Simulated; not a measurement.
# Cu2Cr2O8, a composed functional: a self-consistent calculation at fixed positions

Program: an electronic-structure code (development build), plane waves with its own PAW datasets. The cell is a known structure type with other elements put in, then strained and with its atoms displaced. It was generated, and needn't be a real material.

## Input

Lengths are in Å, energies in eV and positions fractional. Keys for the starting density, mixing and convergence are left out.

```yaml
crystal:
  lattice:
    - [4.552118, -0.237621, 0.012445]
    - [-1.001159, 5.667084, 0.041149]
    - [-0.199509, 0.158191, 4.764157]
  atoms:
    - { symbol: Cu, position: [0.501642, 0.663824, 0.249212] }
    - { symbol: Cu, position: [0.507639, 0.329156, 0.774257] }
    - { symbol: Cr, position: [0.014194, 0.162265, 0.204887] }
    - { symbol: Cr, position: [0.026318, 0.828427, 0.779085] }
    - { symbol: O, position: [0.279033, 0.390031, 0.374035] }
    - { symbol: O, position: [0.71659, 0.601673, 0.575856] }
    - { symbol: O, position: [0.212855, 0.920663, 0.467379] }
    - { symbol: O, position: [0.796836, 0.094297, 0.53156] }
    - { symbol: O, position: [0.765893, 0.369621, 0.096032] }
    - { symbol: O, position: [0.216718, 0.622515, 0.962686] }
    - { symbol: O, position: [0.80128, 0.864578, 0.092946] }
    - { symbol: O, position: [0.233342, 0.106337, 0.969438] }
kpoints:
  mp_grid: { grid: [4, 3, 4], shift: [0.0, 0.5, 0.5] }
magnetization:
  spin_polarized: false
scf:
  occupations: { method: fermi_dirac }
  lower_state_search: "off"
hamiltonian:
  pseudopotentials: { kind: paw }
  xc: { exchange: r2scan, correlation: pbe }
basis:
  ecutwfc: 500
```

## Result

- Free energy: -24565.8202 eV per cell, -2047.1517 eV per atom (its zero depends on the PAW datasets)
- Energy extrapolated to zero smearing: -24565.7380 eV per cell
- Valence electrons: 114
- k-points at the start of the run: 24
- Spin: not polarised

Electrons near each atom are the smooth valence density's integral over a sphere (radii in Å: Cu 1.40, Cr 1.40, O 0.95). The spheres may overlap, only waves up to 11 Å⁻¹ are summed, and the values aren't ionic charges.

| Atom | Electrons |
|---|---|
| Cu 1 | 20.05 |
| Cu 2 | 19.14 |
| Cr 3 | 15.75 |
| Cr 4 | 14.83 |
| O 5 | 5.75 |
| O 6 | 5.66 |
| O 7 | 5.62 |
| O 8 | 5.55 |
| O 9 | 5.59 |
| O 10 | 5.65 |
| O 11 | 5.83 |
| O 12 | 5.94 |

Long-wave Fourier components of the smooth valence density, as its integral over the cell times exp(-iG·r), in electrons:

| h k l | d, Å | Re | Im |
|---|---|---|---|
| 0 1 0 | 5.603 | -4.19 | -0.18 |
| 0 0 1 | 4.763 | 8.09 | -5.03 |
| 1 0 0 | 4.439 | -6.22 | -2.00 |
| 1 -1 0 | 3.934 | 29.7 | -4.34 |
| 0 1 1 | 3.701 | 6.21 | -1.20 |
| 0 1 -1 | 3.561 | -7.33 | -3.41 |
| 1 0 -1 | 3.299 | 4.09 | -2.40 |
| 1 0 1 | 3.199 | 4.14 | -2.93 |
| 1 1 0 | 3.153 | 28.2 | -1.17 |
| 1 -1 -1 | 3.118 | -42.3 | 2.87 |
| 1 -1 1 | 2.955 | 41.5 | -7.41 |
| 0 2 0 | 2.802 | -16.8 | -1.26 |
| 1 -2 0 | 2.652 | 6.97 | -1.65 |
| 1 1 -1 | 2.630 | 34.2 | 0.40 |

This state isn't known to be the ground state.
